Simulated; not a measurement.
# Ca2C2O6, a composed functional: a self-consistent calculation at fixed positions

Program: an electronic-structure code (development build), plane waves with its own PAW datasets. The cell matches entry 9016705 of the Crystallography Open Database, at 1.039 times its volume per atom.

## Input

Lengths are in Å, energies in eV and positions fractional. Keys for the starting density, mixing and convergence are left out.

```yaml
crystal:
  lattice:
    - [2.52195829, 1.4560511, 5.80422117]
    - [-2.52195829, 1.4560511, 5.80422117]
    - [0.0, -2.9121022, 5.80422117]
  atoms:
    - { symbol: Ca, position: [0.0, 0.0, 0.0] }
    - { symbol: Ca, position: [0.5, 0.5, 0.5] }
    - { symbol: C, position: [0.25, 0.25, 0.25] }
    - { symbol: C, position: [0.75, 0.75, 0.75] }
    - { symbol: O, position: [0.511, 0.989, 0.25] }
    - { symbol: O, position: [0.25, 0.511, 0.989] }
    - { symbol: O, position: [0.989, 0.25, 0.511] }
    - { symbol: O, position: [0.489, 0.011, 0.75] }
    - { symbol: O, position: [0.75, 0.489, 0.011] }
    - { symbol: O, position: [0.011, 0.75, 0.489] }
kpoints:
  mp_grid: { grid: [4, 4, 4], shift: [0.0, 0.0, 0.0] }
magnetization:
  spin_polarized: false
scf:
  occupations: { method: fermi_dirac }
  lower_state_search: "off"
hamiltonian:
  pseudopotentials: { kind: paw }
  xc:
    exchange: { pbe: { weight: 1.0, kappa: 1.29, mu: 0.1205 } }
    correlation: lyp
basis:
  ecutwfc: 420
```

## Result

- Free energy: -7447.0876 eV per cell, -744.7088 eV per atom (its zero depends on the PAW datasets)
- Energy extrapolated to zero smearing: -7447.0876 eV per cell
- Valence electrons: 64
- k-points at the start of the run: 13
- Spin: not polarised

Electrons near each atom are the smooth valence density's integral over a sphere (radii in Å: Ca 1.40, C 1.06, O 0.95). The spheres may overlap, only waves up to 11 Å⁻¹ are summed, and the values aren't ionic charges.

| Atom | Electrons |
|---|---|
| Ca 1 | 8.50 |
| Ca 2 | 8.50 |
| C 3 | 5.61 |
| C 4 | 5.61 |
| O 5 | 5.91 |
| O 6 | 5.91 |
| O 7 | 5.91 |
| O 8 | 5.91 |
| O 9 | 5.91 |
| O 10 | 5.91 |

Long-wave Fourier components of the smooth valence density, as its integral over the cell times exp(-iG·r), in electrons:

| h k l | d, Å | Re | Im |
|---|---|---|---|
| 0 1 1 | 3.904 | -0.30 | 0.00 |
| 1 0 1 | 3.904 | -0.30 | 0.00 |
| 1 1 0 | 3.904 | -0.30 | 0.00 |
| 1 1 2 | 3.083 | 23.4 | 0.00 |
| 1 2 1 | 3.083 | 23.4 | 0.00 |
| 2 1 1 | 3.083 | 23.4 | 0.00 |
| 2 2 2 | 2.902 | -19.4 | 0.00 |
| 0 1 -1 | 2.522 | 3.81 | 0.00 |
| 1 0 -1 | 2.522 | 3.81 | 0.00 |
| 1 -1 0 | 2.522 | 3.81 | 0.00 |
| 0 1 2 | 2.313 | -15.5 | 0.00 |
| 1 0 2 | 2.313 | 15.5 | 0.00 |
| 0 2 1 | 2.313 | 15.5 | 0.00 |
| 2 0 1 | 2.313 | -15.5 | 0.00 |

This state isn't known to be the ground state.
